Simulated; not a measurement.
# Tm2F2, PBE +U: a self-consistent calculation at fixed positions

Program: an electronic-structure code (development build), plane waves with its own PAW datasets. The cell is a known structure type with other elements put in, at an estimated volume. It was generated, and needn't be a real material.

## Input

Lengths are in Å, energies in eV and positions fractional. Keys for the starting density, mixing and convergence are left out.

```yaml
crystal:
  lattice:
    - [0.0, 2.671457, 2.671457]
    - [5.342914, 0.0, 5.342914]
    - [2.671457, 2.671457, 0.0]
  atoms:
    - { symbol: Tm, position: [0.0, 0.0, 0.0], spin: 2.0 }
    - { symbol: Tm, position: [0.0, 0.5, 0.0], spin: -2.0 }
    - { symbol: F, position: [0.25, 0.125, 0.25] }
    - { symbol: F, position: [0.25, 0.625, 0.25] }
kpoints:
  mp_grid: { grid: [6, 3, 6], shift: [0.0, 0.5, 0.0] }
magnetization:
  spin_polarized: true
scf:
  occupations: { method: methfessel_paxton, width: 0.0801 }
hamiltonian:
  pseudopotentials: { kind: paw }
  xc: pbe
  hubbard:
    sites: [{ species: Tm, l: f, u_eff: 4.69 }]
    projectors: all-electron-ortho-atomic
basis:
  ecutwfc: 420
```

## Result

- Free energy: -27443.0927 eV per cell, -6860.7732 eV per atom (its zero depends on the PAW datasets)
- Energy extrapolated to zero smearing: -27443.0920 eV per cell
- Valence electrons: 60
- k-points at the start of the run: 56 (the crystal's symmetry wasn't imposed)
- Spin: collinear
- Total spin moment of the cell: about 0.0 μB

Electrons near each atom are the smooth valence density's integral over a sphere (radii in Å: Tm 1.40, F 0.96). The spheres may overlap, only waves up to 11 Å⁻¹ are summed, and the values aren't ionic charges. The spin moments are the program's own, from other spheres that don't overlap.

| Atom | Electrons | Spin moment, μB |
|---|---|---|
| Tm 1 | 21.04 | 1.03 |
| Tm 2 | 21.04 | -1.03 |
| F 3 | 6.74 | 0.00 |
| F 4 | 6.74 | 0.00 |

Long-wave Fourier components of the smooth valence density, as its integral over the cell times exp(-iG·r), in electrons:

| h k l | d, Å | Re | Im |
|---|---|---|---|
| 0 0 1 | 3.085 | 32.3 | -10.9 |
| 0 2 0 | 3.085 | 32.3 | -11.0 |
| 1 0 0 | 3.085 | 32.3 | -10.9 |
| 1 2 1 | 3.085 | 32.3 | 10.9 |
| 0 2 1 | 2.671 | 19.4 | 0.00 |
| 1 0 1 | 2.671 | 19.4 | 0.00 |
| 1 2 0 | 2.671 | 19.4 | 0.00 |
| 0 2 -1 | 1.889 | 29.7 | 0.00 |
| 1 0 -1 | 1.889 | 29.7 | 0.00 |
| 1 2 2 | 1.889 | 29.7 | 0.00 |
| 1 4 1 | 1.889 | 29.7 | 0.00 |
| 1 -2 0 | 1.889 | 29.7 | 0.00 |
| 2 2 1 | 1.889 | 29.7 | 0.00 |
| 0 2 2 | 1.611 | 18.3 | 5.96 |

A later search on this cell and these settings reached a state 3.6 meV per atom lower, so the state above isn't the ground state. An open f shell has many self-consistent states, and a run often ends in a higher one.
